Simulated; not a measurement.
# CdNi3N, a composed functional: a self-consistent calculation at fixed positions

Program: an electronic-structure code (development build), plane waves with its own PAW datasets. The cell is strained, with displaced atoms. It was generated, and needn't be a real material.

## Input

Lengths are in Å, energies in eV and positions fractional. Keys for the starting density, mixing and convergence are left out.

```yaml
crystal:
  lattice:
    - [3.795073, -0.001001, -0.080952]
    - [-0.001001, 3.781905, 0.053709]
    - [-0.080952, 0.053709, 3.948761]
  atoms:
    - { symbol: Cd, position: [0.997142, 0.021213, 0.012732] }
    - { symbol: Ni, position: [0.979439, 0.517747, 0.506013] }
    - { symbol: Ni, position: [0.513493, 0.016994, 0.505232] }
    - { symbol: Ni, position: [0.491267, 0.503965, 0.998994] }
    - { symbol: "N", position: [0.488844, 0.494667, 0.535432] }
kpoints:
  mp_grid: { grid: [5, 5, 5], shift: [0.5, 0.5, 0.0] }
magnetization:
  spin_polarized: false
scf:
  occupations: { method: fermi_dirac, width: 0.0666 }
  lower_state_search: "off"
hamiltonian:
  pseudopotentials: { kind: paw }
  xc: { exchange: { rpbe: 0.85, slater: 0.15 }, correlation: pbe }
basis:
  ecutwfc: 420
```

## Result

- Free energy: -26104.0894 eV per cell, -5220.8179 eV per atom (its zero depends on the PAW datasets)
- Energy extrapolated to zero smearing: -26104.0654 eV per cell
- Valence electrons: 79
- k-points at the start of the run: 63
- Spin: not polarised

Electrons near each atom are the smooth valence density's integral over a sphere (radii in Å: Cd 1.40, Ni 1.38, N 1.02). The spheres may overlap, only waves up to 11 Å⁻¹ are summed, and the values aren't ionic charges.

| Atom | Electrons |
|---|---|
| Cd 1 | 19.01 |
| Ni 2 | 18.20 |
| Ni 3 | 18.26 |
| Ni 4 | 18.09 |
| N 5 | 5.11 |

Long-wave Fourier components of the smooth valence density, as its integral over the cell times exp(-iG·r), in electrons:

| h k l | d, Å | Re | Im |
|---|---|---|---|
| 0 0 1 | 3.945 | -3.33 | 0.78 |
| 1 0 0 | 3.793 | -3.43 | 2.40 |
| 0 1 0 | 3.781 | -3.52 | -1.74 |
| 1 0 -1 | 2.793 | 2.69 | -1.34 |
| 0 1 1 | 2.768 | 2.29 | -3.16 |
| 0 1 -1 | 2.692 | 2.39 | 0.54 |
| 1 0 1 | 2.679 | 2.40 | -4.71 |
| 1 1 0 | 2.678 | 2.61 | 1.51 |
| 1 -1 0 | 2.677 | 2.67 | -0.36 |
| 1 -1 -1 | 2.268 | 42.1 | 6.43 |
| 1 1 -1 | 2.226 | 42.1 | -2.07 |
| 1 1 1 | 2.206 | 41.4 | -4.04 |
| 1 -1 1 | 2.166 | 41.0 | 4.27 |
| 0 0 2 | 1.972 | 41.8 | -3.61 |

This state isn't known to be the ground state.
